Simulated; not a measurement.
# O6Sr2CuTe, PBE: a self-consistent calculation at fixed positions

Program: an electronic-structure code (development build), plane waves with its own PAW datasets. The cell is strained, with displaced atoms. It was generated, and needn't be a real material.

## Input

Lengths are in Å, energies in eV and positions fractional. Keys for the starting density, mixing and convergence are left out.

```yaml
crystal:
  lattice:
    - [-0.076942, 5.493589, 0.00354]
    - [5.61902, -0.076942, -0.029377]
    - [2.793938, 2.705564, -4.274895]
  atoms:
    - { symbol: O, position: [0.203176, 0.302715, 0.008855] }
    - { symbol: O, position: [0.267483, 0.770095, 0.022316] }
    - { symbol: O, position: [0.797707, 0.699262, 0.991139] }
    - { symbol: O, position: [0.751277, 0.230466, 0.958303] }
    - { symbol: O, position: [0.293803, 0.279145, 0.4005] }
    - { symbol: O, position: [0.74357, 0.709457, 0.582442] }
    - { symbol: Sr, position: [0.743856, 0.262435, 0.505609] }
    - { symbol: Sr, position: [0.231328, 0.7399, 0.491472] }
    - { symbol: Cu, position: [0.992233, 0.998669, 0.009094] }
    - { symbol: Te, position: [0.509267, 0.511449, 0.992912] }
kpoints:
  mp_grid: { grid: [4, 4, 4], shift: [0.5, 0.0, 0.0] }
magnetization:
  spin_polarized: false
scf:
  occupations: { method: fermi_dirac }
  lower_state_search: "off"
hamiltonian:
  pseudopotentials: { kind: paw }
  xc: pbe
basis:
  ecutwfc: 420
```

## Result

- Free energy: -24099.2959 eV per cell, -2409.9296 eV per atom (its zero depends on the PAW datasets)
- Energy extrapolated to zero smearing: -24099.2431 eV per cell
- Valence electrons: 91
- k-points at the start of the run: 32
- Spin: not polarised

Electrons near each atom are the smooth valence density's integral over a sphere (radii in Å: O 0.95, Sr 1.40, Cu 1.40, Te 1.40). The spheres may overlap, only waves up to 11 Å⁻¹ are summed, and the values aren't ionic charges.

| Atom | Electrons |
|---|---|
| O 1 | 5.71 |
| O 2 | 5.70 |
| O 3 | 5.78 |
| O 4 | 5.68 |
| O 5 | 5.86 |
| O 6 | 5.86 |
| Sr 7 | 8.02 |
| Sr 8 | 8.04 |
| Cu 9 | 18.77 |
| Te 10 | 15.91 |

Long-wave Fourier components of the smooth valence density, as its integral over the cell times exp(-iG·r), in electrons:

| h k l | d, Å | Re | Im |
|---|---|---|---|
| 0 1 1 | 4.713 | 1.81 | -0.60 |
| 0 1 0 | 4.668 | -0.87 | 0.91 |
| 1 0 0 | 4.619 | 6.09 | 1.76 |
| 1 0 1 | 4.614 | -1.04 | 0.22 |
| 0 0 1 | 4.262 | 27.0 | -0.38 |
| 1 -1 0 | 3.982 | 23.2 | -1.21 |
| 1 1 1 | 3.874 | 24.3 | -2.07 |
| 1 -1 -1 | 2.922 | 22.8 | 4.46 |
| 1 -1 1 | 2.898 | 23.4 | 1.83 |
| 1 1 2 | 2.876 | 23.8 | -0.03 |
| 1 1 0 | 2.857 | 23.1 | 0.51 |
| 0 2 1 | 2.809 | 25.3 | -0.79 |
| 2 0 1 | 2.746 | 23.2 | 0.34 |
| 0 1 2 | 2.546 | 11.2 | -0.10 |

This state isn't known to be the ground state.
